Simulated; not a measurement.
# RbLuO2, Hartree-Fock: a self-consistent calculation at fixed positions

Program: an electronic-structure code (development build), plane waves with its own PAW datasets. The cell matches entry 1528053 of the Crystallography Open Database, at 1.050 times its volume per atom.

## Input

Lengths are in Å, energies in eV and positions fractional. Keys for the starting density, mixing and convergence are left out.

```yaml
crystal:
  lattice:
    - [3.455436, 0.0, 0.0]
    - [-1.727718, 2.992499, 0.0]
    - [0.0, -1.994996, 6.487408]
  atoms:
    - { symbol: Rb, position: [0.0, 0.0, 0.0] }
    - { symbol: Lu, position: [0.5, 0.0, 0.5] }
    - { symbol: O, position: [0.223, 0.446, 0.669] }
    - { symbol: O, position: [0.777, 0.554, 0.331] }
kpoints:
  mp_grid: { grid: [4, 4, 2], shift: [0, 0, 0] }
magnetization:
  spin_polarized: false
scf:
  occupations: { method: fermi_dirac, width: 0.0363 }
hamiltonian:
  pseudopotentials: { kind: paw }
  xc: hf
basis:
  ecutwfc: 420
```

## Result

The hybrid ran on the mesh above. Its free energy and density were then corrected to a 6×6×3 mesh, by adding the change that a PBE run showed between the two meshes.

- Free energy: -18961.1252 eV per cell, -4740.2813 eV per atom (its zero depends on the PAW datasets)
- Valence electrons: 46
- k-points at the start of the run: 14
- Spin: not polarised

Electrons near each atom are the smooth valence density's integral over a sphere (radii in Å: Rb 1.40, Lu 1.40, O 0.95). The spheres may overlap, only waves up to 11 Å⁻¹ are summed, and the values aren't ionic charges.

| Atom | Electrons |
|---|---|
| Rb 1 | 7.50 |
| Lu 2 | 22.87 |
| O 3 | 5.83 |
| O 4 | 5.83 |

Long-wave Fourier components of the smooth valence density, as its integral over the cell times exp(-iG·r), in electrons:

| h k l | d, Å | Re | Im |
|---|---|---|---|
| 0 0 1 | 6.487 | -20.9 | 0.00 |
| 0 0 2 | 3.244 | 17.2 | 0.00 |
| 0 1 -1 | 2.958 | -11.3 | 0.00 |
| 1 0 0 | 2.958 | -11.3 | 0.00 |
| 1 -1 0 | 2.958 | -11.3 | 0.00 |
| 0 1 0 | 2.860 | 12.0 | 0.00 |
| 1 0 -1 | 2.860 | 12.0 | 0.00 |
| 1 -1 1 | 2.860 | 12.0 | 0.00 |
| 0 1 -2 | 2.549 | 25.3 | 0.00 |
| 1 0 1 | 2.549 | 25.3 | 0.00 |
| 1 -1 -1 | 2.549 | 25.3 | 0.00 |
| 0 1 1 | 2.372 | -6.19 | 0.00 |
| 1 0 -2 | 2.372 | -6.19 | 0.00 |
| 1 -1 2 | 2.372 | -6.19 | 0.00 |

This state isn't known to be the ground state.
